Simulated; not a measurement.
# Cu3CdYb, PBE: a self-consistent calculation at fixed positions

Program: an electronic-structure code (development build), plane waves with its own PAW datasets. The cell is a crystal's, with a point defect. It was generated, and needn't be a real material.

## Input

Lengths are in Å, energies in eV and positions fractional. Keys for the starting density, mixing and convergence are left out.

```yaml
crystal:
  lattice:
    - [-0.025157, 3.599983, 3.566715]
    - [3.608884, 0.022977, 3.518581]
    - [3.667588, 3.610551, -0.035726]
  atoms:
    - { symbol: Cu, position: [0.374814, 0.343073, 0.427716] }
    - { symbol: Cu, position: [0.908176, 0.355313, 0.318355] }
    - { symbol: Cu, position: [0.410639, 0.855127, 0.352052] }
    - { symbol: Cd, position: [0.951302, 0.052879, 0.976993] }
    - { symbol: Yb, position: [0.798073, 0.712081, 0.727965] }
kpoints:
  mp_grid: { grid: [4, 5, 4], shift: [0.5, 0.5, 0.5] }
magnetization:
  spin_polarized: false
scf:
  occupations: { method: fermi_dirac }
  lower_state_search: "off"
hamiltonian:
  pseudopotentials: { kind: paw }
  xc: pbe
basis:
  ecutwfc: 420
```

## Result

- Free energy: -41924.8287 eV per cell, -8384.9657 eV per atom (its zero depends on the PAW datasets)
- Energy extrapolated to zero smearing: -41924.7524 eV per cell
- Valence electrons: 101
- k-points at the start of the run: 40
- Spin: not polarised

Electrons near each atom are the smooth valence density's integral over a sphere (radii in Å: Cu 1.40, Cd 1.40, Yb 1.40). The spheres may overlap, only waves up to 11 Å⁻¹ are summed, and the values aren't ionic charges.

| Atom | Electrons |
|---|---|
| Cu 1 | 18.54 |
| Cu 2 | 18.54 |
| Cu 3 | 18.50 |
| Cd 4 | 18.85 |
| Yb 5 | 22.11 |

Long-wave Fourier components of the smooth valence density, as its integral over the cell times exp(-iG·r), in electrons:

| h k l | d, Å | Re | Im |
|---|---|---|---|
| 0 0 1 | 4.198 | -18.2 | -13.9 |
| 1 0 0 | 4.182 | 9.30 | 11.8 |
| 1 1 1 | 4.143 | 0.89 | -11.1 |
| 0 1 0 | 4.108 | 1.48 | -0.28 |
| 0 1 1 | 3.650 | -3.06 | 4.83 |
| 1 0 1 | 3.594 | 4.32 | 24.4 |
| 1 1 0 | 3.560 | -9.04 | -15.0 |
| 1 0 -1 | 2.579 | 39.1 | 2.32 |
| 1 1 2 | 2.573 | 38.0 | 22.7 |
| 1 -1 0 | 2.549 | 10.1 | 5.75 |
| 2 1 1 | 2.534 | 11.8 | -0.02 |
| 0 1 -1 | 2.525 | 36.0 | -0.02 |
| 1 2 1 | 2.519 | 11.3 | 3.93 |
| 0 1 2 | 2.212 | 21.5 | -18.4 |

This state isn't known to be the ground state.
